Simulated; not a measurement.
# Co3B2Ce, PBE with spin-orbit coupling: a self-consistent calculation at fixed positions

Program: an electronic-structure code (development build), plane waves with its own PAW datasets. The cell is strained, with displaced atoms. It was generated, and needn't be a real material.

## Input

Lengths are in Å, energies in eV and positions fractional. Keys for the starting density, mixing and convergence are left out.

```yaml
crystal:
  lattice:
    - [5.07488809, 0.01719712, 0.0096153]
    - [-2.52255092, 4.41695164, -0.04074175]
    - [0.00577184, -0.02490738, 3.06335525]
  atoms:
    - { symbol: Co, position: [0.50245027, 0.99956305, 0.498893], spin: 3, spin_axis: [-0.79033, 0.39586, 0.46762] }
    - { symbol: Co, position: [0.49739015, 0.50230034, 0.50381592], spin: 3, spin_axis: [-0.79033, 0.39586, 0.46762] }
    - { symbol: Co, position: [0.99744329, 0.50539656, 0.49135808], spin: 3, spin_axis: [-0.79033, 0.39586, 0.46762] }
    - { symbol: B, position: [0.33747802, 0.66299557, 0.99771115] }
    - { symbol: B, position: [0.67925313, 0.33864485, 0.99426419] }
    - { symbol: Ce, position: [0.00161541, 0.00581376, 0.00682079], spin: 1, spin_axis: [-0.79033, 0.39586, 0.46762] }
kpoints:
  mp_grid: { grid: [4, 4, 6], shift: [0.5, 0.5, 0.0] }
magnetization:
  noncollinear: true
  spin_orbit: true
scf:
  occupations: { method: gaussian, width: 0.2497 }
hamiltonian:
  pseudopotentials: { kind: paw_fr }
  xc: pbe
basis:
  ecutwfc: 420
```

## Result

- Free energy: -22275.4575 eV per cell, -3712.5763 eV per atom (its zero depends on the PAW datasets)
- Energy extrapolated to zero smearing: -22275.4021 eV per cell
- Valence electrons: 69
- k-points at the start of the run: 96
- Spin: spinor wavefunctions, with every site's spin moment under 0.01 μB

Electrons near each atom are the smooth valence density's integral over a sphere (radii in Å: Co 1.39, B 1.15, Ce 1.40). The spheres may overlap, only waves up to 11 Å⁻¹ are summed, and the values aren't ionic charges.

| Atom | Electrons |
|---|---|
| Co 1 | 17.22 |
| Co 2 | 17.26 |
| Co 3 | 17.28 |
| B 4 | 2.92 |
| B 5 | 2.90 |
| Ce 6 | 9.48 |

Long-wave Fourier components of the smooth valence density, as its integral over the cell times exp(-iG·r), in electrons:

| h k l | d, Å | Re | Im |
|---|---|---|---|
| 0 1 0 | 4.425 | -9.36 | 0.49 |
| 1 0 0 | 4.415 | -9.16 | 0.26 |
| 1 -1 0 | 4.389 | -9.25 | 0.29 |
| 0 0 1 | 3.063 | -30.6 | -0.60 |
| 1 1 0 | 2.558 | -6.32 | 0.09 |
| 1 -2 0 | 2.543 | -6.37 | 0.78 |
| 0 1 -1 | 2.538 | 13.6 | -0.80 |
| 2 -1 0 | 2.537 | -6.32 | -1.86 |
| 1 -1 1 | 2.526 | 13.6 | 0.96 |
| 1 0 -1 | 2.522 | 13.7 | 0.83 |
| 1 0 1 | 2.511 | 13.6 | -1.14 |
| 0 1 1 | 2.500 | 13.4 | -0.58 |
| 1 -1 -1 | 2.499 | 13.5 | -0.68 |
| 0 2 0 | 2.212 | 32.5 | -1.09 |

This state isn't known to be the ground state. An open f shell has many self-consistent states, and a run often ends in a higher one.
